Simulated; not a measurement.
# Ti4Ag2, a composed functional: a self-consistent calculation at fixed positions

Program: an electronic-structure code (development build), plane waves with its own PAW datasets. The cell is a known structure type with other elements put in, at an estimated volume. It was generated, and needn't be a real material.

## Input

Lengths are in Å, energies in eV and positions fractional. Keys for the starting density, mixing and convergence are left out.

```yaml
crystal:
  lattice:
    - [4.530133, 0.0, 0.0]
    - [-2.265066, 3.923214, 0.0]
    - [0.0, 0.0, 5.549485]
  atoms:
    - { symbol: Ti, position: [0.3333, 0.6667, 0.75] }
    - { symbol: Ti, position: [0.6666, 0.3333, 0.25] }
    - { symbol: Ag, position: [0.3333, 0.6667, 0.25] }
    - { symbol: Ag, position: [0.6666, 0.3333, 0.75] }
    - { symbol: Ti, position: [0.0, 0.0, 0.0] }
    - { symbol: Ti, position: [0.0, 0.0, 0.5] }
kpoints:
  mp_grid: { grid: [5, 5, 3], shift: [0.0, 0.0, 0.5] }
magnetization:
  spin_polarized: false
scf:
  occupations: { method: fermi_dirac }
  lower_state_search: "off"
hamiltonian:
  pseudopotentials: { kind: paw }
  xc: { exchange: { rpbe: 0.22, rpw86: 0.78 }, correlation: lyp }
basis:
  ecutwfc: 420
```

## Result

- Free energy: -25319.8352 eV per cell, -4219.9725 eV per atom (its zero depends on the PAW datasets)
- Energy extrapolated to zero smearing: -25319.6490 eV per cell
- Valence electrons: 86
- k-points at the start of the run: 18
- Spin: not polarised

Electrons near each atom are the smooth valence density's integral over a sphere (radii in Å: Ti 1.40, Ag 1.40). The spheres may overlap, only waves up to 11 Å⁻¹ are summed, and the values aren't ionic charges.

| Atom | Electrons |
|---|---|
| Ti 1 | 11.00 |
| Ti 2 | 11.00 |
| Ag 3 | 18.44 |
| Ag 4 | 18.44 |
| Ti 5 | 10.95 |
| Ti 6 | 10.95 |

Long-wave Fourier components of the smooth valence density, as its integral over the cell times exp(-iG·r), in electrons:

| h k l | d, Å | Re | Im |
|---|---|---|---|
| 0 1 0 | 3.923 | -5.96 | 0.00 |
| 1 0 0 | 3.923 | -5.98 | -0.01 |
| 1 -1 0 | 3.923 | -5.98 | -0.01 |
| 0 1 1 | 3.204 | 9.55 | 0.00 |
| 0 1 -1 | 3.204 | -9.55 | 0.00 |
| 1 0 1 | 3.204 | -9.55 | 0.00 |
| 1 0 -1 | 3.204 | 9.55 | 0.00 |
| 1 -1 1 | 3.204 | 9.55 | 0.00 |
| 1 -1 -1 | 3.204 | -9.55 | 0.00 |
| 0 0 2 | 2.775 | -23.9 | 0.00 |
| 0 1 2 | 2.265 | 26.4 | 0.00 |
| 0 1 -2 | 2.265 | 26.4 | 0.00 |
| 1 0 2 | 2.265 | 26.5 | 0.00 |
| 1 0 -2 | 2.265 | 26.5 | 0.00 |

This state isn't known to be the ground state.
